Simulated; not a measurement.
# Rb2CrCl4, PBE: a self-consistent calculation at fixed positions

Program: an electronic-structure code (development build), plane waves with its own PAW datasets. The cell is strained, with displaced atoms. It was generated, and needn't be a real material.

## Input

Lengths are in Å, energies in eV and positions fractional. Keys for the starting density, mixing and convergence are left out.

```yaml
crystal:
  lattice:
    - [-0.091103, 5.230209, 0.072009]
    - [5.328649, -0.091103, -0.148417]
    - [2.846349, 2.459138, -7.524428]
  atoms:
    - { symbol: Rb, position: [0.334258, 0.37222, 0.275284] }
    - { symbol: Rb, position: [0.642049, 0.636832, 0.725479] }
    - { symbol: Cr, position: [0.022238, 0.992819, 0.009505] }
    - { symbol: Cl, position: [0.653647, 0.132445, 0.689137] }
    - { symbol: Cl, position: [0.162343, 0.679708, 0.687927] }
    - { symbol: Cl, position: [0.363305, 0.868839, 0.30404] }
    - { symbol: Cl, position: [0.837907, 0.339192, 0.303491] }
kpoints:
  mp_grid: { grid: [4, 4, 3], shift: [0.0, 0.0, 0.0] }
magnetization:
  spin_polarized: false
scf:
  occupations: { method: fermi_dirac }
  lower_state_search: "off"
hamiltonian:
  pseudopotentials: { kind: paw }
  xc: pbe
basis:
  ecutwfc: 420
```

## Result

- Free energy: -14228.6165 eV per cell, -2032.6595 eV per atom (its zero depends on the PAW datasets)
- Energy extrapolated to zero smearing: -14228.3340 eV per cell
- Valence electrons: 60
- k-points at the start of the run: 26
- Spin: not polarised

Electrons near each atom are the smooth valence density's integral over a sphere (radii in Å: Rb 1.40, Cr 1.40, Cl 1.28). The spheres may overlap, only waves up to 11 Å⁻¹ are summed, and the values aren't ionic charges.

| Atom | Electrons |
|---|---|
| Rb 1 | 7.70 |
| Rb 2 | 7.69 |
| Cr 3 | 12.37 |
| Cl 4 | 6.22 |
| Cl 5 | 6.22 |
| Cl 6 | 6.20 |
| Cl 7 | 6.23 |

Long-wave Fourier components of the smooth valence density, as its integral over the cell times exp(-iG·r), in electrons:

| h k l | d, Å | Re | Im |
|---|---|---|---|
| 0 0 1 | 7.475 | 1.22 | -0.95 |
| 0 1 1 | 5.105 | 1.18 | 0.42 |
| 1 0 0 | 4.976 | 3.09 | -1.81 |
| 0 1 0 | 4.923 | 4.92 | 1.05 |
| 1 0 1 | 4.893 | 2.87 | -2.59 |
| 1 -1 0 | 3.792 | 2.38 | -0.96 |
| 0 1 2 | 3.746 | 19.2 | -1.49 |
| 0 0 2 | 3.737 | -13.9 | -1.91 |
| 1 1 1 | 3.668 | 2.89 | -0.53 |
| 1 0 -1 | 3.656 | 19.4 | -0.48 |
| 1 0 2 | 3.559 | 18.2 | -2.59 |
| 0 1 -1 | 3.537 | 19.1 | 0.32 |
| 1 -1 -1 | 3.467 | 13.2 | -1.72 |
| 1 1 2 | 3.320 | 14.6 | -2.20 |

This state isn't known to be the ground state.
